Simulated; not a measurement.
# K2Cl2, RPBE: a self-consistent calculation at fixed positions

Program: an electronic-structure code (development build), plane waves with its own PAW datasets. The cell is strained, with displaced atoms. It was generated, and needn't be a real material.

## Input

Lengths are in Å, energies in eV and positions fractional. Keys for the starting density, mixing and convergence are left out.

```yaml
crystal:
  lattice:
    - [-3.299729, 0.010968, 3.311025]
    - [3.297702, 0.00321, 3.308998]
    - [-0.007758, 6.60834, 0.014178]
  atoms:
    - { symbol: K, position: [0.993216, 0.028472, 0.995779] }
    - { symbol: K, position: [0.475253, 0.44169, 0.50714] }
    - { symbol: Cl, position: [0.051995, 0.044355, 0.496593] }
    - { symbol: Cl, position: [0.456982, 0.544185, 0.989843] }
kpoints:
  mp_grid: { grid: [4, 4, 3], shift: [0.0, 0.0, 0.0] }
magnetization:
  spin_polarized: false
scf:
  occupations: { method: tetrahedron }
  lower_state_search: "off"
hamiltonian:
  pseudopotentials: { kind: paw }
  xc: rpbe
basis:
  ecutwfc: 420
```

## Result

- Free energy: -5258.3474 eV per cell, -1314.5868 eV per atom (its zero depends on the PAW datasets)
- Valence electrons: 32
- k-points at the start of the run: 26
- Spin: not polarised

Electrons near each atom are the smooth valence density's integral over a sphere (radii in Å: K 1.40, Cl 1.28). The spheres may overlap, only waves up to 11 Å⁻¹ are summed, and the values aren't ionic charges.

| Atom | Electrons |
|---|---|
| K 1 | 7.80 |
| K 2 | 7.84 |
| Cl 3 | 6.25 |
| Cl 4 | 6.23 |

Long-wave Fourier components of the smooth valence density, as its integral over the cell times exp(-iG·r), in electrons:

| h k l | d, Å | Re | Im |
|---|---|---|---|
| 0 0 1 | 6.608 | -0.01 | 0.81 |
| 1 0 0 | 4.674 | -0.02 | -4.02 |
| 0 1 0 | 4.672 | 0.32 | -3.62 |
| 1 0 1 | 3.825 | 3.06 | 0.96 |
| 0 1 1 | 3.817 | 2.51 | 3.22 |
| 0 1 -1 | 3.812 | 2.49 | 4.19 |
| 1 0 -1 | 3.808 | 2.90 | 1.95 |
| 1 1 0 | 3.310 | 17.7 | -0.39 |
| 0 0 2 | 3.304 | 19.1 | 0.49 |
| 1 -1 0 | 3.299 | 18.3 | 1.99 |
| 1 1 1 | 2.965 | 1.10 | -0.69 |
| 1 1 -1 | 2.954 | 1.36 | -1.67 |
| 1 -1 1 | 2.954 | -0.64 | 4.59 |
| 1 -1 -1 | 2.949 | -0.43 | 3.64 |

This state isn't known to be the ground state.
